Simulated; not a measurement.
# Se2CuZr, PBE with spin-orbit coupling: a self-consistent calculation at fixed positions

Program: an electronic-structure code (development build), plane waves with its own PAW datasets. The cell is a known structure type with other elements put in, then strained and with its atoms displaced. It was generated, and needn't be a real material.

## Input

Lengths are in Å, energies in eV and positions fractional. Keys for the starting density, mixing and convergence are left out.

```yaml
crystal:
  lattice:
    - [1.925932, 3.332678, -0.015501]
    - [-1.943054, 3.342563, 0.010549]
    - [-0.042552, -0.00467, 6.302197]
  atoms:
    - { symbol: Se, position: [0.368217, 0.354674, 0.787905] }
    - { symbol: Se, position: [0.710948, 0.640901, 0.245411] }
    - { symbol: Cu, position: [0.39545, 0.288848, 0.428148], spin: 1, spin_axis: [0.3642, 0.0674, -0.92888] }
    - { symbol: Zr, position: [0.001629, 0.980417, 0.042387] }
kpoints:
  mp_grid: { grid: [5, 5, 3], shift: [0.0, 0.0, 0.0] }
magnetization:
  noncollinear: true
  spin_orbit: true
scf:
  occupations: { method: fermi_dirac, width: 0.0427 }
hamiltonian:
  pseudopotentials: { kind: paw_fr }
  xc: pbe
basis:
  ecutwfc: 420
```

## Result

- Free energy: -21751.1780 eV per cell, -5437.7945 eV per atom (its zero depends on the PAW datasets)
- Energy extrapolated to zero smearing: -21751.1707 eV per cell
- Valence electrons: 63
- k-points at the start of the run: 75
- Spin: spinor wavefunctions
- Total spin moment of the cell: about (0.2, 0.2, -0.5) μB

Electrons near each atom are the smooth valence density's integral over a sphere (radii in Å: Se 1.40, Cu 1.40, Zr 1.40). The spheres may overlap, only waves up to 11 Å⁻¹ are summed, and the values aren't ionic charges. The spin moments are the program's own, under a smooth weight round each atom that overlaps its neighbours', so an atom can show some of a neighbour's spin and they needn't add up to the total.

| Atom | Electrons | Spin moment (x, y, z), μB |
|---|---|---|
| Se 1 | 15.21 | 0.01, 0.00, -0.01 |
| Se 2 | 15.46 | 0.02, 0.01, -0.04 |
| Cu 3 | 18.58 | 0.02, 0.02, -0.04 |
| Zr 4 | 10.24 | 0.10, 0.08, -0.22 |

Long-wave Fourier components of the smooth valence density, as its integral over the cell times exp(-iG·r), in electrons:

| h k l | d, Å | Re | Im |
|---|---|---|---|
| 0 0 1 | 6.302 | -2.54 | -10.6 |
| 0 1 0 | 3.355 | -11.6 | -14.2 |
| 1 0 0 | 3.340 | -16.1 | -6.62 |
| 1 1 0 | 3.338 | -8.42 | 16.8 |
| 0 0 2 | 3.151 | -6.64 | 13.0 |
| 0 1 1 | 2.975 | 17.7 | 12.0 |
| 1 0 -1 | 2.966 | -0.23 | 7.38 |
| 1 1 -1 | 2.951 | 23.1 | -14.7 |
| 0 1 -1 | 2.948 | -3.78 | 11.1 |
| 1 1 1 | 2.948 | -2.86 | -3.31 |
| 1 0 1 | 2.936 | 28.3 | 5.32 |
| 0 1 2 | 2.309 | 25.6 | -14.5 |
| 1 0 -2 | 2.306 | -4.76 | 4.97 |
| 1 1 -2 | 2.293 | 20.3 | 13.3 |

This state isn't known to be the ground state.
